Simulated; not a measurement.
# Co2MoB4, a composed functional: a self-consistent calculation at fixed positions

Program: an electronic-structure code (development build), plane waves with its own PAW datasets. The cell is strained, with displaced atoms. It was generated, and needn't be a real material.

## Input

Lengths are in Å, energies in eV and positions fractional. Keys for the starting density, mixing and convergence are left out.

```yaml
crystal:
  lattice:
    - [-0.002138, -0.014939, 3.052667]
    - [3.10747, -0.004301, -0.002181]
    - [1.546025, 6.272202, -1.558536]
  atoms:
    - { symbol: Co, position: [0.172316, 0.819703, 0.354671] }
    - { symbol: Co, position: [0.814466, 0.175196, 0.642009] }
    - { symbol: Mo, position: [0.482389, 0.0039, 0.994383] }
    - { symbol: B, position: [0.382647, 0.621108, 0.761312] }
    - { symbol: B, position: [0.636109, 0.376552, 0.249033] }
    - { symbol: B, position: [0.938918, 0.551356, 0.890787] }
    - { symbol: B, position: [0.059797, 0.456503, 0.117471] }
kpoints:
  mp_grid: { grid: [4, 4, 2], shift: [0, 0, 0] }
magnetization:
  spin_polarized: false
scf:
  occupations: { method: methfessel_paxton, width: 0.0662 }
hamiltonian:
  pseudopotentials: { kind: paw }
  xc: { preset: r2scan0, exx: 0.245 }
basis:
  ecutwfc: 500
```

## Result

The hybrid ran on the mesh above. Its free energy and density were then corrected to a 6×6×3 mesh, by adding the change that an r2SCAN run showed between the two meshes.

- Free energy: -15847.2696 eV per cell, -2263.8957 eV per atom (its zero depends on the PAW datasets)
- Valence electrons: 60
- k-points at the start of the run: 20
- Spin: not polarised

Electrons near each atom are the smooth valence density's integral over a sphere (radii in Å: Co 1.39, Mo 1.40, B 1.15). The spheres may overlap, only waves up to 11 Å⁻¹ are summed, and the values aren't ionic charges.

| Atom | Electrons |
|---|---|
| Co 1 | 17.00 |
| Co 2 | 16.94 |
| Mo 3 | 13.58 |
| B 4 | 3.39 |
| B 5 | 3.29 |
| B 6 | 4.09 |
| B 7 | 4.06 |

Long-wave Fourier components of the smooth valence density, as its integral over the cell times exp(-iG·r), in electrons:

| h k l | d, Å | Re | Im |
|---|---|---|---|
| 0 0 1 | 6.267 | -3.57 | 0.12 |
| 0 0 2 | 3.133 | -0.48 | 0.63 |
| 0 1 0 | 3.018 | 14.1 | 0.06 |
| 0 1 1 | 3.014 | 14.1 | 0.56 |
| 1 0 -1 | 2.973 | 4.18 | -0.09 |
| 1 0 0 | 2.959 | 4.07 | -0.27 |
| 0 1 -1 | 2.497 | -16.0 | -0.45 |
| 0 1 2 | 2.490 | -15.7 | -0.55 |
| 1 0 -2 | 2.476 | -25.9 | -0.63 |
| 1 0 1 | 2.453 | -25.6 | -2.20 |
| 1 -1 -1 | 2.179 | 15.3 | -0.34 |
| 1 1 0 | 2.176 | 15.3 | 0.71 |
| 0 0 3 | 2.089 | 21.8 | 1.14 |
| 1 -1 -2 | 2.062 | -17.5 | -0.44 |

This state isn't known to be the ground state.
